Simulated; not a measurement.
# O8Zn4Sr4, r2SCAN: a self-consistent calculation at fixed positions

Program: an electronic-structure code (development build), plane waves with its own PAW datasets. The cell matches entry 1540012 of the Crystallography Open Database, at 1.018 times its volume per atom.

## Input

Lengths are in Å, energies in eV and positions fractional. Keys for the starting density, mixing and convergence are left out.

```yaml
crystal:
  lattice:
    - [3.369591, 0.0, 0.0]
    - [0.0, 5.874153, 0.0]
    - [0.0, 0.0, 11.436493]
  atoms:
    - { symbol: O, position: [0.25, 0.249, 0.461] }
    - { symbol: O, position: [0.75, 0.251, 0.961] }
    - { symbol: O, position: [0.75, 0.751, 0.539] }
    - { symbol: O, position: [0.25, 0.749, 0.039] }
    - { symbol: Zn, position: [0.25, 0.796, 0.631] }
    - { symbol: Zn, position: [0.75, 0.704, 0.131] }
    - { symbol: Zn, position: [0.75, 0.204, 0.369] }
    - { symbol: Zn, position: [0.25, 0.296, 0.869] }
    - { symbol: O, position: [0.25, 0.046, 0.745] }
    - { symbol: O, position: [0.75, 0.454, 0.245] }
    - { symbol: O, position: [0.75, 0.954, 0.255] }
    - { symbol: O, position: [0.25, 0.546, 0.755] }
    - { symbol: Sr, position: [0.25, 0.189, 0.131] }
    - { symbol: Sr, position: [0.75, 0.311, 0.631] }
    - { symbol: Sr, position: [0.75, 0.811, 0.869] }
    - { symbol: Sr, position: [0.25, 0.689, 0.369] }
kpoints:
  mp_grid: { grid: [5, 3, 2], shift: [0.5, 0.0, 0.5] }
magnetization:
  spin_polarized: false
scf:
  occupations: { method: fermi_dirac }
  lower_state_search: "off"
hamiltonian:
  pseudopotentials: { kind: paw }
  xc: r2scan
basis:
  ecutwfc: 500
```

## Result

- Free energy: -32088.0567 eV per cell, -2005.5035 eV per atom (its zero depends on the PAW datasets)
- Energy extrapolated to zero smearing: -32088.0567 eV per cell
- Valence electrons: 136
- k-points at the start of the run: 6
- Spin: not polarised

Electrons near each atom are the smooth valence density's integral over a sphere (radii in Å: O 0.95, Zn 1.40, Sr 1.40). The spheres may overlap, only waves up to 11 Å⁻¹ are summed, and the values aren't ionic charges.

| Atom | Electrons |
|---|---|
| O 1 | 5.66 |
| O 2 | 5.66 |
| O 3 | 5.66 |
| O 4 | 5.66 |
| Zn 5 | 11.75 |
| Zn 6 | 11.75 |
| Zn 7 | 11.75 |
| Zn 8 | 11.75 |
| O 9 | 5.72 |
| O 10 | 5.72 |
| O 11 | 5.72 |
| O 12 | 5.72 |
| Sr 13 | 8.09 |
| Sr 14 | 8.09 |
| Sr 15 | 8.09 |
| Sr 16 | 8.09 |

Long-wave Fourier components of the smooth valence density, as its integral over the cell times exp(-iG·r), in electrons:

| h k l | d, Å | Re | Im |
|---|---|---|---|
| 0 0 2 | 5.718 | -8.19 | 0.00 |
| 0 1 1 | 5.225 | -1.39 | 0.00 |
| 0 1 -1 | 5.225 | -1.39 | 0.00 |
| 0 1 2 | 4.097 | 23.1 | 0.00 |
| 0 1 -2 | 4.097 | -23.1 | 0.00 |
| 1 0 1 | 3.232 | 25.3 | 0.00 |
| 1 0 -1 | 3.232 | -25.3 | 0.00 |
| 0 1 3 | 3.198 | 3.45 | 0.00 |
| 0 1 -3 | 3.198 | 3.45 | 0.00 |
| 0 2 0 | 2.937 | -43.8 | 0.00 |
| 0 0 4 | 2.859 | -22.2 | 0.00 |
| 0 2 1 | 2.845 | -12.3 | 0.00 |
| 0 2 -1 | 2.845 | 12.3 | 0.00 |
| 1 1 1 | 2.832 | -15.0 | 0.00 |

This state isn't known to be the ground state.
